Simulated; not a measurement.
# Pt4In2Sr4, a composed functional: a self-consistent calculation at fixed positions

Program: an electronic-structure code (development build), plane waves with its own PAW datasets. The cell is strained, with displaced atoms. It was generated, and needn't be a real material.

## Input

Lengths are in Å, energies in eV and positions fractional. Keys for the starting density, mixing and convergence are left out.

```yaml
crystal:
  lattice:
    - [5.058096, 2.968217, -0.007572]
    - [5.052284, -2.958254, -0.002395]
    - [1.870568, 0.008823, -7.956046]
  atoms:
    - { symbol: Pt, position: [0.308963, 0.973118, 0.009183] }
    - { symbol: Pt, position: [0.042231, 0.712531, 0.518135] }
    - { symbol: Pt, position: [0.711057, 0.981665, 0.976009] }
    - { symbol: Pt, position: [0.069223, 0.238678, 0.54616] }
    - { symbol: In, position: [0.08194, 0.901668, 0.746976] }
    - { symbol: In, position: [0.822209, 0.149473, 0.227584] }
    - { symbol: Sr, position: [0.513739, 0.215839, 0.630704] }
    - { symbol: Sr, position: [0.788853, 0.499996, 0.868804] }
    - { symbol: Sr, position: [0.478087, 0.81993, 0.356773] }
    - { symbol: Sr, position: [0.193198, 0.454844, 0.161277] }
kpoints:
  mp_grid: { grid: [2, 2, 2], shift: [0, 0, 0] }
magnetization:
  spin_polarized: false
scf:
  occupations: { method: fermi_dirac, width: 0.0268 }
hamiltonian:
  pseudopotentials: { kind: paw }
  xc: { preset: r2scan0, exx: 0.052 }
basis:
  ecutwfc: 500
```

## Result

The hybrid ran on the mesh above. Its free energy and density were then corrected to a 4×4×3 mesh, by adding the change that an r2SCAN run showed between the two meshes.

- Free energy: -75593.6925 eV per cell, -7559.3692 eV per atom (its zero depends on the PAW datasets)
- Valence electrons: 138
- k-points at the start of the run: 8
- Spin: not polarised

Electrons near each atom are the smooth valence density's integral over a sphere (radii in Å: Pt 1.40, In 1.40, Sr 1.40). The spheres may overlap, only waves up to 11 Å⁻¹ are summed, and the values aren't ionic charges.

| Atom | Electrons |
|---|---|
| Pt 1 | 17.20 |
| Pt 2 | 17.13 |
| Pt 3 | 17.34 |
| Pt 4 | 17.30 |
| In 5 | 12.11 |
| In 6 | 11.57 |
| Sr 7 | 8.18 |
| Sr 8 | 8.14 |
| Sr 9 | 8.15 |
| Sr 10 | 8.09 |

Long-wave Fourier components of the smooth valence density, as its integral over the cell times exp(-iG·r), in electrons:

| h k l | d, Å | Re | Im |
|---|---|---|---|
| 0 0 1 | 7.954 | 1.19 | 6.86 |
| 1 0 0 | 5.080 | 22.8 | -5.59 |
| 0 1 0 | 5.073 | 32.7 | -1.10 |
| 1 1 0 | 4.920 | -1.52 | 2.30 |
| 1 1 1 | 4.695 | -4.15 | -2.95 |
| 1 0 1 | 4.536 | -21.6 | 21.7 |
| 0 1 1 | 4.524 | 17.2 | 5.29 |
| 0 1 -1 | 4.067 | 23.1 | -0.52 |
| 1 0 -1 | 4.066 | -24.5 | 3.41 |
| 0 0 2 | 3.977 | 27.3 | -10.5 |
| 1 1 -1 | 3.811 | -2.80 | -4.72 |
| 1 1 2 | 3.513 | -12.9 | -2.28 |
| 1 0 2 | 3.332 | -11.4 | -19.0 |
| 0 1 2 | 3.325 | -5.08 | 7.32 |

This state isn't known to be the ground state.
